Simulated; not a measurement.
# RhTe2, a composed functional: a self-consistent calculation at fixed positions

Program: an electronic-structure code (development build), plane waves with its own PAW datasets. The cell matches entry 1538719 of the Crystallography Open Database, at 0.973 times its volume per atom.

## Input

Lengths are in Å, energies in eV and positions fractional. Keys for the starting density, mixing and convergence are left out.

```yaml
crystal:
  lattice:
    - [3.89467815, 0.0, 0.0]
    - [-1.94733907, 3.37289038, 0.0]
    - [0.0, 0.0, 5.39308867]
  atoms:
    - { symbol: Rh, position: [0.0, 0.0, 0.0] }
    - { symbol: Te, position: [0.3333, 0.6667, 0.25] }
    - { symbol: Te, position: [0.6667, 0.3333, 0.75] }
kpoints:
  mp_grid: { grid: [5, 5, 4], shift: [0.0, 0.0, 0.5] }
magnetization:
  spin_polarized: false
scf:
  occupations: { method: fermi_dirac, width: 0.0194 }
  lower_state_search: "off"
hamiltonian:
  pseudopotentials: { kind: paw }
  xc: { exchange: r2scan, correlation: pbe }
basis:
  ecutwfc: 500
```

## Result

- Free energy: -20404.8207 eV per cell, -6801.6069 eV per atom (its zero depends on the PAW datasets)
- Energy extrapolated to zero smearing: -20404.8202 eV per cell
- Valence electrons: 49
- k-points at the start of the run: 30
- Spin: not polarised

Electrons near each atom are the smooth valence density's integral over a sphere (radii in Å: Rh 1.40, Te 1.40). The spheres may overlap, only waves up to 11 Å⁻¹ are summed, and the values aren't ionic charges.

| Atom | Electrons |
|---|---|
| Rh 1 | 16.53 |
| Te 2 | 14.16 |
| Te 3 | 14.16 |

Long-wave Fourier components of the smooth valence density, as its integral over the cell times exp(-iG·r), in electrons:

| h k l | d, Å | Re | Im |
|---|---|---|---|
| 0 0 1 | 5.393 | 14.6 | 0.00 |
| 0 1 0 | 3.373 | 1.49 | 0.00 |
| 1 0 0 | 3.373 | 1.49 | 0.00 |
| 1 -1 0 | 3.373 | 1.48 | 0.00 |
| 0 1 1 | 2.860 | 25.8 | 0.00 |
| 0 1 -1 | 2.860 | -5.23 | 0.00 |
| 1 0 1 | 2.860 | -5.23 | 0.00 |
| 1 0 -1 | 2.860 | 25.8 | 0.00 |
| 1 -1 1 | 2.860 | 25.8 | 0.00 |
| 1 -1 -1 | 2.860 | -5.22 | 0.00 |
| 0 0 2 | 2.696 | -7.20 | 0.00 |
| 0 1 2 | 2.106 | 13.5 | 0.00 |
| 0 1 -2 | 2.106 | 13.6 | 0.00 |
| 1 0 2 | 2.106 | 13.6 | 0.00 |

This state isn't known to be the ground state.
